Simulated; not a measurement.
# Ag6Si5BYb6, a composed functional: a self-consistent calculation at fixed positions

Program: an electronic-structure code (development build), plane waves with its own PAW datasets. The cell is a crystal's, with a point defect. It was generated, and needn't be a real material.

## Input

Lengths are in Å, energies in eV and positions fractional. Keys for the starting density, mixing and convergence are left out.

```yaml
crystal:
  lattice:
    - [6.90593, 0.055935, 0.191779]
    - [-3.404524, 5.862977, -0.181697]
    - [0.227856, -0.11772, 7.902723]
  atoms:
    - { symbol: Ag, position: [0.20629, 0.985135, 0.982938] }
    - { symbol: Ag, position: [0.239173, 0.011262, 0.507876] }
    - { symbol: Ag, position: [0.756208, 0.750131, 0.986327] }
    - { symbol: Ag, position: [0.783161, 0.78051, 0.506023] }
    - { symbol: Ag, position: [0.9977, 0.243797, 0.015131] }
    - { symbol: Ag, position: [0.017325, 0.274943, 0.503233] }
    - { symbol: Si, position: [0.349861, 0.683017, 0.006484] }
    - { symbol: Si, position: [0.31693, 0.652832, 0.476496] }
    - { symbol: Si, position: [0.658049, 0.312263, 0.974071] }
    - { symbol: B, position: [0.644224, 0.318192, 0.513379] }
    - { symbol: Si, position: [0.013446, 0.982042, 0.252449] }
    - { symbol: Si, position: [0.00176, 0.027353, 0.754704] }
    - { symbol: Yb, position: [0.633082, 0.042226, 0.210837] }
    - { symbol: Yb, position: [0.565069, 0.986971, 0.752965] }
    - { symbol: Yb, position: [0.421122, 0.411464, 0.252913] }
    - { symbol: Yb, position: [0.390015, 0.38112, 0.775063] }
    - { symbol: Yb, position: [0.000272, 0.595471, 0.253036] }
    - { symbol: Yb, position: [0.017226, 0.588495, 0.72226] }
kpoints:
  mp_grid: { grid: [3, 3, 3], shift: [0.5, 0.5, 0.0] }
magnetization:
  spin_polarized: false
scf:
  occupations: { method: cold, width: 0.0938 }
  lower_state_search: "off"
hamiltonian:
  pseudopotentials: { kind: paw }
  xc: { exchange: { rpw86: 0.26, pbe: 0.74 }, correlation: vwn5 }
basis:
  ecutwfc: 420
```

## Result

- Free energy: -132734.9264 eV per cell, -7374.1626 eV per atom (its zero depends on the PAW datasets)
- Energy extrapolated to zero smearing: -132734.9345 eV per cell
- Valence electrons: 281
- k-points at the start of the run: 14
- Spin: not polarised

Electrons near each atom are the smooth valence density's integral over a sphere (radii in Å: Ag 1.40, Si 1.40, B 1.15, Yb 1.40). The spheres may overlap, only waves up to 11 Å⁻¹ are summed, and the values aren't ionic charges.

| Atom | Electrons |
|---|---|
| Ag 1 | 18.46 |
| Ag 2 | 18.37 |
| Ag 3 | 18.36 |
| Ag 4 | 18.30 |
| Ag 5 | 18.44 |
| Ag 6 | 18.40 |
| Si 7 | 3.57 |
| Si 8 | 3.64 |
| Si 9 | 3.66 |
| B 10 | 2.42 |
| Si 11 | 3.71 |
| Si 12 | 3.81 |
| Yb 13 | 22.27 |
| Yb 14 | 22.27 |
| Yb 15 | 22.20 |
| Yb 16 | 22.31 |
| Yb 17 | 22.27 |
| Yb 18 | 22.24 |

Long-wave Fourier components of the smooth valence density, as its integral over the cell times exp(-iG·r), in electrons:

| h k l | d, Å | Re | Im |
|---|---|---|---|
| 0 0 1 | 7.891 | 5.17 | 3.87 |
| 1 0 0 | 5.997 | 16.8 | -4.05 |
| 1 -1 0 | 5.906 | 7.68 | -2.33 |
| 0 1 0 | 5.888 | 8.01 | -6.06 |
| 1 -1 1 | 4.880 | 5.20 | 3.70 |
| 1 0 1 | 4.855 | 1.61 | 1.72 |
| 0 1 -1 | 4.789 | 11.4 | -8.61 |
| 1 0 -1 | 4.698 | -20.6 | 9.85 |
| 0 1 1 | 4.652 | 2.28 | 3.43 |
| 1 -1 -1 | 4.590 | 1.27 | 4.75 |
| 0 0 2 | 3.945 | -17.1 | -6.78 |
| 2 -1 0 | 3.448 | -58.9 | -19.2 |
| 1 1 0 | 3.438 | -57.1 | 28.1 |
| 1 -2 0 | 3.386 | -54.0 | 12.4 |

This state isn't known to be the ground state.
